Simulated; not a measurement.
# Zn6As4, HSE06: a self-consistent calculation at fixed positions

Program: an electronic-structure code (development build), plane waves with its own PAW datasets. The cell is a known structure type with other elements put in, then strained and with its atoms displaced. It was generated, and needn't be a real material.

## Input

Lengths are in Å, energies in eV and positions fractional. Keys for the starting density, mixing and convergence are left out.

```yaml
crystal:
  lattice:
    - [5.837083, -0.000835, -0.010268]
    - [-0.000835, 5.826675, -0.004894]
    - [-0.010268, -0.004894, 5.827617]
  atoms:
    - { symbol: Zn, position: [0.005227, 0.492505, 0.506217] }
    - { symbol: Zn, position: [0.996974, 0.521713, 0.007712] }
    - { symbol: Zn, position: [0.510045, 0.014951, 0.515825] }
    - { symbol: Zn, position: [0.995032, 0.003276, 0.493239] }
    - { symbol: Zn, position: [0.50322, 0.000902, 0.00371] }
    - { symbol: Zn, position: [0.488922, 0.495293, 0.989965] }
    - { symbol: As, position: [0.239618, 0.245975, 0.243725] }
    - { symbol: As, position: [0.251448, 0.740365, 0.736512] }
    - { symbol: As, position: [0.742317, 0.748826, 0.253] }
    - { symbol: As, position: [0.743379, 0.242398, 0.755058] }
kpoints:
  mp_grid: { grid: [2, 2, 2], shift: [0, 0, 0] }
magnetization:
  spin_polarized: false
scf:
  occupations: { method: fermi_dirac, width: 0.045 }
hamiltonian:
  pseudopotentials: { kind: paw }
  xc: hse06
basis:
  ecutwfc: 420
```

## Result

The hybrid ran on the mesh above. Its free energy and density were then corrected to a 3×3×3 mesh, by adding the change that a PBE run showed between the two meshes.

- Free energy: -39342.7828 eV per cell, -3934.2783 eV per atom (its zero depends on the PAW datasets)
- Valence electrons: 132
- k-points at the start of the run: 8
- Spin: not polarised

Electrons near each atom are the smooth valence density's integral over a sphere (radii in Å: Zn 1.40, As 1.40). The spheres may overlap, only waves up to 11 Å⁻¹ are summed, and the values aren't ionic charges.

| Atom | Electrons |
|---|---|
| Zn 1 | 11.31 |
| Zn 2 | 11.28 |
| Zn 3 | 11.34 |
| Zn 4 | 11.31 |
| Zn 5 | 11.32 |
| Zn 6 | 11.30 |
| As 7 | 14.34 |
| As 8 | 14.33 |
| As 9 | 14.34 |
| As 10 | 14.37 |

Long-wave Fourier components of the smooth valence density, as its integral over the cell times exp(-iG·r), in electrons:

| h k l | d, Å | Re | Im |
|---|---|---|---|
| 1 0 0 | 5.837 | -0.41 | 0.33 |
| 0 0 1 | 5.828 | -0.40 | 0.88 |
| 0 1 0 | 5.827 | 0.14 | -0.66 |
| 1 0 -1 | 4.131 | -19.1 | 2.48 |
| 1 -1 0 | 4.124 | -19.0 | 1.88 |
| 0 1 -1 | 4.124 | -19.0 | 1.01 |
| 1 1 0 | 4.123 | -19.0 | 3.83 |
| 0 1 1 | 4.117 | -18.6 | -0.09 |
| 1 0 1 | 4.117 | -19.1 | -2.85 |
| 1 1 -1 | 3.372 | 2.33 | -42.1 |
| 1 -1 -1 | 3.369 | 0.82 | 41.8 |
| 1 -1 1 | 3.365 | 0.82 | -45.5 |
| 1 1 1 | 3.360 | -4.19 | 43.5 |
| 2 0 0 | 2.918 | 10.2 | -2.87 |

This state isn't known to be the ground state.
